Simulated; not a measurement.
# As6FK, revPBE: a self-consistent calculation at fixed positions

Program: an electronic-structure code (development build), plane waves with its own PAW datasets. The cell is a known structure type with other elements put in, at an estimated volume. It was generated, and needn't be a real material.

## Input

Lengths are in Å, energies in eV and positions fractional. Keys for the starting density, mixing and convergence are left out.

```yaml
crystal:
  lattice:
    - [4.190796, 2.419558, 2.749406]
    - [-4.190796, 2.419558, 2.749406]
    - [0.0, -4.839116, 2.749406]
  atoms:
    - { symbol: As, position: [0.269, 0.269, 0.918] }
    - { symbol: As, position: [0.918, 0.269, 0.269] }
    - { symbol: As, position: [0.269, 0.918, 0.269] }
    - { symbol: As, position: [0.731, 0.731, 0.082] }
    - { symbol: As, position: [0.082, 0.731, 0.731] }
    - { symbol: As, position: [0.731, 0.082, 0.731] }
    - { symbol: F, position: [0.0, 0.0, 0.0] }
    - { symbol: K, position: [0.5, 0.5, 0.5] }
kpoints:
  mp_grid: { grid: [4, 4, 4], shift: [0.5, 0.5, 0.5] }
magnetization:
  spin_polarized: false
scf:
  occupations: { method: fermi_dirac }
  lower_state_search: "off"
hamiltonian:
  pseudopotentials: { kind: paw }
  xc: revpbe
basis:
  ecutwfc: 420
```

## Result

- Free energy: -31504.0110 eV per cell, -3938.0014 eV per atom (its zero depends on the PAW datasets)
- Energy extrapolated to zero smearing: -31503.9172 eV per cell
- Valence electrons: 106
- k-points at the start of the run: 10
- Spin: not polarised

Electrons near each atom are the smooth valence density's integral over a sphere (radii in Å: As 1.40, F 0.96, K 1.40). The spheres may overlap, only waves up to 11 Å⁻¹ are summed, and the values aren't ionic charges.

| Atom | Electrons |
|---|---|
| As 1 | 13.75 |
| As 2 | 13.75 |
| As 3 | 13.75 |
| As 4 | 13.75 |
| As 5 | 13.75 |
| As 6 | 13.75 |
| F 7 | 6.87 |
| K 8 | 7.97 |

Long-wave Fourier components of the smooth valence density, as its integral over the cell times exp(-iG·r), in electrons:

| h k l | d, Å | Re | Im |
|---|---|---|---|
| 0 0 1 | 5.449 | 15.5 | 0.00 |
| 0 1 0 | 5.449 | 15.5 | 0.00 |
| 1 0 0 | 5.449 | 15.5 | 0.00 |
| 0 1 -1 | 4.191 | 7.91 | 0.00 |
| 1 0 -1 | 4.191 | 7.91 | 0.00 |
| 1 -1 0 | 4.191 | 7.91 | 0.00 |
| 1 1 0 | 3.586 | 6.87 | 0.00 |
| 0 1 1 | 3.586 | 6.87 | 0.00 |
| 1 0 1 | 3.586 | 6.87 | 0.00 |
| 1 1 -1 | 3.322 | 21.3 | 0.00 |
| 1 -1 1 | 3.322 | 21.3 | 0.00 |
| 1 -1 -1 | 3.322 | 21.3 | 0.00 |
| 1 1 1 | 2.749 | -53.6 | 0.00 |
| 0 0 2 | 2.725 | -17.1 | 0.00 |

This state isn't known to be the ground state.
